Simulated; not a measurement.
# Cu2O4Cr2, PBE +U: a self-consistent calculation at fixed positions

Program: an electronic-structure code (development build), plane waves with its own PAW datasets. The cell is strained, with displaced atoms. It was generated, and needn't be a real material.

## Input

Lengths are in Å, energies in eV and positions fractional. Keys for the starting density, mixing and convergence are left out.

```yaml
crystal:
  lattice:
    - [2.820755, -0.091921, -0.066885]
    - [-1.489983, 2.56217, -0.101186]
    - [-0.256384, -0.595896, 12.040935]
  atoms:
    - { symbol: Cu, position: [0.320483, 0.659784, 0.248657] }
    - { symbol: Cu, position: [0.659603, 0.325745, 0.751368] }
    - { symbol: O, position: [0.299692, 0.612091, 0.083629] }
    - { symbol: O, position: [0.639175, 0.332074, 0.595582] }
    - { symbol: O, position: [0.345151, 0.741291, 0.40809] }
    - { symbol: O, position: [0.707795, 0.441145, 0.904695] }
    - { symbol: Cr, position: [0.966748, 0.974892, 0.016939] }
    - { symbol: Cr, position: [0.011254, 0.073355, 0.509364] }
kpoints:
  mp_grid: { grid: [7, 7, 2], shift: [0.0, 0.0, 0.5] }
magnetization:
  spin_polarized: true
scf:
  occupations: { method: fermi_dirac }
hamiltonian:
  pseudopotentials: { kind: paw }
  xc: pbe
  hubbard:
    projectors: all-electron-ortho-atomic
    sites:
      - { species: Cr, l: d, u_eff: 6.84 }
      - { species: Cu, l: d, u_eff: 5.36 }
basis:
  ecutwfc: 420
```

## Result

- Free energy: -22264.6481 eV per cell, -2783.0810 eV per atom (its zero depends on the PAW datasets)
- Energy extrapolated to zero smearing: -22264.6479 eV per cell
- Valence electrons: 90
- k-points at the start of the run: 49
- Spin: collinear
- Total spin moment of the cell: about 0.0 μB

Electrons near each atom are the smooth valence density's integral over a sphere (radii in Å: Cu 1.40, O 0.95, Cr 1.40). The spheres may overlap, only waves up to 11 Å⁻¹ are summed, and the values aren't ionic charges. The spin moments are the program's own, from other spheres that don't overlap.

| Atom | Electrons | Spin moment, μB |
|---|---|---|
| Cu 1 | 18.63 | -0.01 |
| Cu 2 | 18.90 | 0.00 |
| O 3 | 5.96 | 0.05 |
| O 4 | 5.87 | -0.05 |
| O 5 | 5.73 | -0.08 |
| O 6 | 5.74 | 0.05 |
| Cr 7 | 14.88 | -2.21 |
| Cr 8 | 14.38 | 2.29 |

Long-wave Fourier components of the smooth valence density, as its integral over the cell times exp(-iG·r), in electrons:

| h k l | d, Å | Re | Im |
|---|---|---|---|
| 0 0 1 | 11.980 | 0.43 | -0.13 |
| 0 0 2 | 5.990 | -1.80 | -3.65 |
| 0 0 3 | 3.994 | -0.38 | -1.66 |
| 0 0 4 | 2.995 | 34.6 | -6.47 |
| 1 -1 0 | 2.527 | -4.43 | 1.75 |
| 0 1 -1 | 2.502 | -32.7 | 6.43 |
| 0 1 0 | 2.502 | -6.67 | -1.30 |
| 1 -1 1 | 2.477 | 32.3 | -0.27 |
| 1 -1 -1 | 2.468 | -27.1 | -3.05 |
| 0 1 -2 | 2.400 | 26.9 | 1.05 |
| 0 1 1 | 2.399 | 25.5 | 4.47 |
| 0 0 5 | 2.396 | 0.70 | -3.44 |
| 1 0 0 | 2.385 | -3.62 | 0.09 |
| 1 0 -1 | 2.381 | 31.1 | 4.17 |

This state isn't known to be the ground state.
